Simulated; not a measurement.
# Ni2Y2In4, a composed functional: a self-consistent calculation at fixed positions

Program: an electronic-structure code (development build), plane waves with its own PAW datasets. The cell matches entry 1535350 of the Crystallography Open Database, at 1.000 times its volume per atom.

## Input

Lengths are in Å, energies in eV and positions fractional. Keys for the starting density, mixing and convergence are left out.

```yaml
crystal:
  lattice:
    - [4.315479, 0.0, 0.0]
    - [2.157739, -5.210337, 0.0]
    - [0.0, 0.0, -7.300472]
  atoms:
    - { symbol: Ni, position: [0.78756, 0.42488, 0.75] }
    - { symbol: Ni, position: [0.21244, 0.57512, 0.25] }
    - { symbol: "Y", position: [0.06858, 0.86284, 0.75] }
    - { symbol: "Y", position: [0.93142, 0.13716, 0.25] }
    - { symbol: In, position: [0.35706, 0.28588, 0.95022] }
    - { symbol: In, position: [0.64294, 0.71412, 0.45022] }
    - { symbol: In, position: [0.64294, 0.71412, 0.04978] }
    - { symbol: In, position: [0.35706, 0.28588, 0.54978] }
kpoints:
  mp_grid: { grid: [5, 4, 3], shift: [0.0, 0.5, 0.5] }
magnetization:
  spin_polarized: false
scf:
  occupations: { method: fermi_dirac }
  lower_state_search: "off"
hamiltonian:
  pseudopotentials: { kind: paw }
  xc: { exchange: r2scan, correlation: pbe }
basis:
  ecutwfc: 500
```

## Result

- Free energy: -41857.9736 eV per cell, -5232.2467 eV per atom (its zero depends on the PAW datasets)
- Energy extrapolated to zero smearing: -41857.9169 eV per cell
- Valence electrons: 110
- k-points at the start of the run: 20
- Spin: not polarised

Electrons near each atom are the smooth valence density's integral over a sphere (radii in Å: Ni 1.38, Y 1.40, In 1.40). The spheres may overlap, only waves up to 11 Å⁻¹ are summed, and the values aren't ionic charges.

| Atom | Electrons |
|---|---|
| Ni 1 | 17.68 |
| Ni 2 | 17.68 |
| Y 3 | 8.81 |
| Y 4 | 8.81 |
| In 5 | 11.62 |
| In 6 | 11.62 |
| In 7 | 11.62 |
| In 8 | 11.62 |

Long-wave Fourier components of the smooth valence density, as its integral over the cell times exp(-iG·r), in electrons:

| h k l | d, Å | Re | Im |
|---|---|---|---|
| 0 1 0 | 5.210 | -27.9 | 0.00 |
| 0 1 1 | 4.241 | 14.8 | 0.00 |
| 0 1 -1 | 4.241 | -14.8 | 0.00 |
| 1 0 0 | 3.987 | -3.65 | 0.00 |
| 1 1 0 | 3.987 | -3.65 | 0.00 |
| 0 0 2 | 3.650 | -13.9 | 0.00 |
| 1 0 1 | 3.499 | -15.2 | 0.00 |
| 1 0 -1 | 3.499 | 15.2 | 0.00 |
| 1 1 1 | 3.499 | 15.2 | 0.00 |
| 1 1 -1 | 3.499 | -15.2 | 0.00 |
| 0 1 2 | 2.990 | 12.2 | 0.00 |
| 0 1 -2 | 2.990 | 12.2 | 0.00 |
| 1 2 0 | 2.706 | 10.5 | 0.00 |
| 1 -1 0 | 2.706 | 10.5 | 0.00 |

This state isn't known to be the ground state.
